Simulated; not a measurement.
# Ga2Se4Tl2, PBE: a self-consistent calculation at fixed positions

Program: an electronic-structure code (development build), plane waves with its own PAW datasets. The cell is a known structure type with other elements put in, then strained and with its atoms displaced. It was generated, and needn't be a real material.

## Input

Lengths are in Å, energies in eV and positions fractional. Keys for the starting density, mixing and convergence are left out.

```yaml
crystal:
  lattice:
    - [-0.044402, 0.122337, 6.876459]
    - [4.091502, -3.953092, 3.335867]
    - [4.085828, 3.903016, -3.390384]
  atoms:
    - { symbol: Ga, position: [0.781317, 0.51291, 0.539805] }
    - { symbol: Ga, position: [0.26061, 0.501342, 0.490858] }
    - { symbol: Se, position: [0.71156, 0.488299, 0.813106] }
    - { symbol: Se, position: [0.168156, 0.140724, 0.496102] }
    - { symbol: Se, position: [0.309803, 0.48505, 0.147545] }
    - { symbol: Se, position: [0.822793, 0.855371, 0.469198] }
    - { symbol: Tl, position: [0.239496, 0.996178, 0.99217] }
    - { symbol: Tl, position: [0.770336, 0.962888, 0.039078] }
kpoints:
  mp_grid: { grid: [4, 3, 3], shift: [0.0, 0.0, 0.0] }
magnetization:
  spin_polarized: false
scf:
  occupations: { method: fermi_dirac }
  lower_state_search: "off"
hamiltonian:
  pseudopotentials: { kind: paw }
  xc: pbe
basis:
  ecutwfc: 420
```

## Result

- Free energy: -52333.5431 eV per cell, -6541.6929 eV per atom (its zero depends on the PAW datasets)
- Energy extrapolated to zero smearing: -52333.5389 eV per cell
- Valence electrons: 116
- k-points at the start of the run: 19
- Spin: not polarised

Electrons near each atom are the smooth valence density's integral over a sphere (radii in Å: Ga 1.40, Se 1.40, Tl 1.40). The spheres may overlap, only waves up to 11 Å⁻¹ are summed, and the values aren't ionic charges.

| Atom | Electrons |
|---|---|
| Ga 1 | 12.04 |
| Ga 2 | 11.74 |
| Se 3 | 15.12 |
| Se 4 | 14.84 |
| Se 5 | 14.91 |
| Se 6 | 14.90 |
| Tl 7 | 11.14 |
| Tl 8 | 11.20 |

Long-wave Fourier components of the smooth valence density, as its integral over the cell times exp(-iG·r), in electrons:

| h k l | d, Å | Re | Im |
|---|---|---|---|
| 0 1 0 | 5.743 | -12.4 | 1.52 |
| 0 0 1 | 5.675 | -15.7 | -1.25 |
| 1 0 0 | 5.302 | 8.01 | 0.66 |
| 1 0 -1 | 5.294 | 4.49 | -2.51 |
| 1 1 0 | 5.228 | -5.32 | 0.08 |
| 1 1 -1 | 5.114 | -14.2 | 0.97 |
| 0 1 1 | 4.088 | 11.2 | -6.56 |
| 0 1 -1 | 3.987 | 7.30 | 7.00 |
| 2 1 -1 | 3.436 | 10.2 | -3.16 |
| 1 -1 -1 | 3.266 | -39.1 | 6.21 |
| 1 -1 0 | 3.241 | 31.9 | -1.15 |
| 1 1 1 | 3.210 | 39.2 | 3.45 |
| 1 0 1 | 3.201 | -31.4 | -2.03 |
| 1 0 -2 | 3.196 | 27.3 | -10.2 |

This state isn't known to be the ground state.
